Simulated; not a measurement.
# O3Sn2Zr2, r2SCAN with spin-orbit coupling: a self-consistent calculation at fixed positions

Program: an electronic-structure code (development build), plane waves with its own PAW datasets. The cell is a known structure type with other elements put in, at an estimated volume. It was generated, and needn't be a real material.

## Input

Lengths are in Å, energies in eV and positions fractional. Keys for the starting density, mixing and convergence are left out.

```yaml
crystal:
  lattice:
    - [2.674315, 1.544017, 4.256506]
    - [-2.674315, 1.544017, 4.256506]
    - [0.0, -3.088034, 4.256506]
  atoms:
    - { symbol: O, position: [0.0, 0.0, 0.5] }
    - { symbol: O, position: [0.5, 0.0, 0.0] }
    - { symbol: O, position: [0.0, 0.5, 0.0] }
    - { symbol: Sn, position: [0.24013, 0.24013, 0.24013] }
    - { symbol: Sn, position: [0.75987, 0.75987, 0.75987] }
    - { symbol: Zr, position: [0.0, 0.0, 0.0] }
    - { symbol: Zr, position: [0.5, 0.5, 0.5] }
kpoints:
  mp_grid: { grid: [4, 4, 4], shift: [0.0, 0.0, 0.0] }
magnetization:
  noncollinear: true
  spin_orbit: true
scf:
  occupations: { method: fermi_dirac, width: 0.034 }
hamiltonian:
  pseudopotentials: { kind: paw_fr }
  xc: r2scan
basis:
  ecutwfc: 500
```

## Result

- Free energy: -22134.8564 eV per cell, -3162.1223 eV per atom (its zero depends on the PAW datasets)
- Energy extrapolated to zero smearing: -22134.8427 eV per cell
- Valence electrons: 70
- k-points at the start of the run: 13
- Spin: spinor wavefunctions, with every site's spin moment under 0.01 μB

Electrons near each atom are the smooth valence density's integral over a sphere (radii in Å: O 0.95, Sn 1.40, Zr 1.40). The spheres may overlap, only waves up to 11 Å⁻¹ are summed, and the values aren't ionic charges.

| Atom | Electrons |
|---|---|
| O 1 | 6.03 |
| O 2 | 6.03 |
| O 3 | 6.03 |
| Sn 4 | 13.72 |
| Sn 5 | 13.72 |
| Zr 6 | 9.94 |
| Zr 7 | 9.95 |

Long-wave Fourier components of the smooth valence density, as its integral over the cell times exp(-iG·r), in electrons:

| h k l | d, Å | Re | Im |
|---|---|---|---|
| 0 0 1 | 4.354 | 6.29 | 0.00 |
| 0 1 0 | 4.354 | 6.29 | 0.00 |
| 1 0 0 | 4.354 | 6.29 | 0.00 |
| 1 1 1 | 4.256 | -18.7 | 0.00 |
| 0 1 1 | 3.749 | -9.26 | 0.00 |
| 1 0 1 | 3.749 | -9.26 | 0.00 |
| 1 1 0 | 3.749 | -9.26 | 0.00 |
| 0 1 -1 | 2.674 | 20.7 | 0.00 |
| 1 0 -1 | 2.674 | 20.7 | 0.00 |
| 1 -1 0 | 2.674 | 20.7 | 0.00 |
| 1 1 2 | 2.629 | 19.8 | 0.00 |
| 1 2 1 | 2.629 | 19.8 | 0.00 |
| 2 1 1 | 2.629 | 19.8 | 0.00 |
| 1 -1 1 | 2.279 | -10.2 | 0.00 |

A later search on this cell and these settings reached a lower state, so the state above isn't the ground state.
